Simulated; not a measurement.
# CaMg2Sb2, r2SCAN: a self-consistent calculation at fixed positions

Program: an electronic-structure code (development build), plane waves with its own PAW datasets. The cell matches entry 7221200 of the Crystallography Open Database, at 1.032 times its volume per atom.

## Input

Lengths are in Å, energies in eV and positions fractional. Keys for the starting density, mixing and convergence are left out.

```yaml
crystal:
  lattice:
    - [4.708465, 0.0, 0.0]
    - [-2.354232, 4.077652, 0.0]
    - [0.0, 0.0, 7.658833]
  atoms:
    - { symbol: Ca, position: [0.0, 0.0, 0.0] }
    - { symbol: Mg, position: [0.3333, 0.6667, 0.6315] }
    - { symbol: Mg, position: [0.6667, 0.3333, 0.3685] }
    - { symbol: Sb, position: [0.3333, 0.6667, 0.246] }
    - { symbol: Sb, position: [0.6667, 0.3333, 0.754] }
kpoints:
  mp_grid: { grid: [5, 5, 3], shift: [0.0, 0.0, 0.0] }
magnetization:
  spin_polarized: false
scf:
  occupations: { method: fermi_dirac, width: 0.0163 }
  lower_state_search: "off"
hamiltonian:
  pseudopotentials: { kind: paw }
  xc: r2scan
basis:
  ecutwfc: 500
```

## Result

- Free energy: -18677.1556 eV per cell, -3735.4311 eV per atom (its zero depends on the PAW datasets)
- Energy extrapolated to zero smearing: -18677.1556 eV per cell
- Valence electrons: 60
- k-points at the start of the run: 24
- Spin: not polarised

Electrons near each atom are the smooth valence density's integral over a sphere (radii in Å: Ca 1.40, Mg 1.40, Sb 1.40). The spheres may overlap, only waves up to 11 Å⁻¹ are summed, and the values aren't ionic charges.

| Atom | Electrons |
|---|---|
| Ca 1 | 8.32 |
| Mg 2 | 8.84 |
| Mg 3 | 8.84 |
| Sb 4 | 13.28 |
| Sb 5 | 13.28 |

Long-wave Fourier components of the smooth valence density, as its integral over the cell times exp(-iG·r), in electrons:

| h k l | d, Å | Re | Im |
|---|---|---|---|
| 0 0 1 | 7.659 | -3.02 | 0.00 |
| 1 0 0 | 4.078 | -12.2 | 0.00 |
| 0 1 0 | 4.078 | -12.2 | 0.00 |
| 1 -1 0 | 4.078 | -12.2 | 0.00 |
| 0 0 2 | 3.829 | -16.0 | 0.00 |
| 1 0 1 | 3.599 | 3.09 | 0.00 |
| 1 0 -1 | 3.599 | 19.4 | 0.00 |
| 0 1 1 | 3.599 | 19.4 | 0.00 |
| 0 1 -1 | 3.599 | 3.09 | 0.00 |
| 1 -1 1 | 3.599 | 19.4 | 0.00 |
| 1 -1 -1 | 3.599 | 3.09 | 0.00 |
| 1 0 2 | 2.791 | 1.61 | 0.00 |
| 1 0 -2 | 2.791 | 26.6 | 0.00 |
| 0 1 2 | 2.791 | 26.6 | 0.00 |

This state isn't known to be the ground state.
